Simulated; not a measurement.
# SCrO4, r2SCAN: a self-consistent calculation at fixed positions

Program: an electronic-structure code (development build), plane waves with its own PAW datasets. The cell is a known structure type with other elements put in, at an estimated volume. It was generated, and needn't be a real material.

## Input

Lengths are in Å, energies in eV and positions fractional. Keys for the starting density, mixing and convergence are left out.

```yaml
crystal:
  lattice:
    - [0.0, 4.567759, 0.0]
    - [4.567759, 0.0, 0.0]
    - [2.283879, 2.283879, -3.509748]
  atoms:
    - { symbol: S, position: [0.0, 0.0, 0.0] }
    - { symbol: Cr, position: [0.75, 0.25, 0.5] }
    - { symbol: O, position: [0.364, 0.002, 0.74] }
    - { symbol: O, position: [0.998, 0.104, 0.26] }
    - { symbol: O, position: [0.896, 0.258, 0.74] }
    - { symbol: O, position: [0.742, 0.636, 0.26] }
kpoints:
  mp_grid: { grid: [5, 5, 5], shift: [0.0, 0.0, 0.0] }
magnetization:
  spin_polarized: false
scf:
  occupations: { method: gaussian, width: 0.0669 }
  lower_state_search: "off"
hamiltonian:
  pseudopotentials: { kind: paw }
  xc: r2scan
basis:
  ecutwfc: 500
```

## Result

- Free energy: -6552.9010 eV per cell, -1092.1502 eV per atom (its zero depends on the PAW datasets)
- Energy extrapolated to zero smearing: -6552.9010 eV per cell
- Valence electrons: 44
- k-points at the start of the run: 21
- Spin: not polarised

Electrons near each atom are the smooth valence density's integral over a sphere (radii in Å: S 1.32, Cr 1.40, O 0.95). The spheres may overlap, only waves up to 11 Å⁻¹ are summed, and the values aren't ionic charges.

| Atom | Electrons |
|---|---|
| S 1 | 9.40 |
| Cr 2 | 18.14 |
| O 3 | 6.16 |
| O 4 | 6.16 |
| O 5 | 6.16 |
| O 6 | 6.16 |

Long-wave Fourier components of the smooth valence density, as its integral over the cell times exp(-iG·r), in electrons:

| h k l | d, Å | Re | Im |
|---|---|---|---|
| 0 1 0 | 3.829 | 8.66 | -15.0 |
| 1 0 0 | 3.829 | 8.66 | 15.0 |
| 0 1 1 | 3.829 | 8.66 | 15.0 |
| 1 0 1 | 3.829 | 8.66 | -15.0 |
| 0 0 1 | 3.510 | -8.63 | 0.00 |
| 1 -1 0 | 3.230 | -6.01 | 0.00 |
| 1 1 1 | 3.230 | -6.01 | 0.00 |
| 1 1 0 | 2.377 | 9.29 | -10.8 |
| 1 1 2 | 2.377 | 9.29 | 10.8 |
| 1 -1 1 | 2.377 | 9.29 | -10.8 |
| 1 -1 -1 | 2.377 | 9.29 | 10.8 |
| 0 2 1 | 2.284 | 1.72 | 0.00 |
| 2 0 1 | 2.284 | 1.72 | 0.00 |
| 0 1 -1 | 2.083 | -3.09 | 4.58 |

This state isn't known to be the ground state.
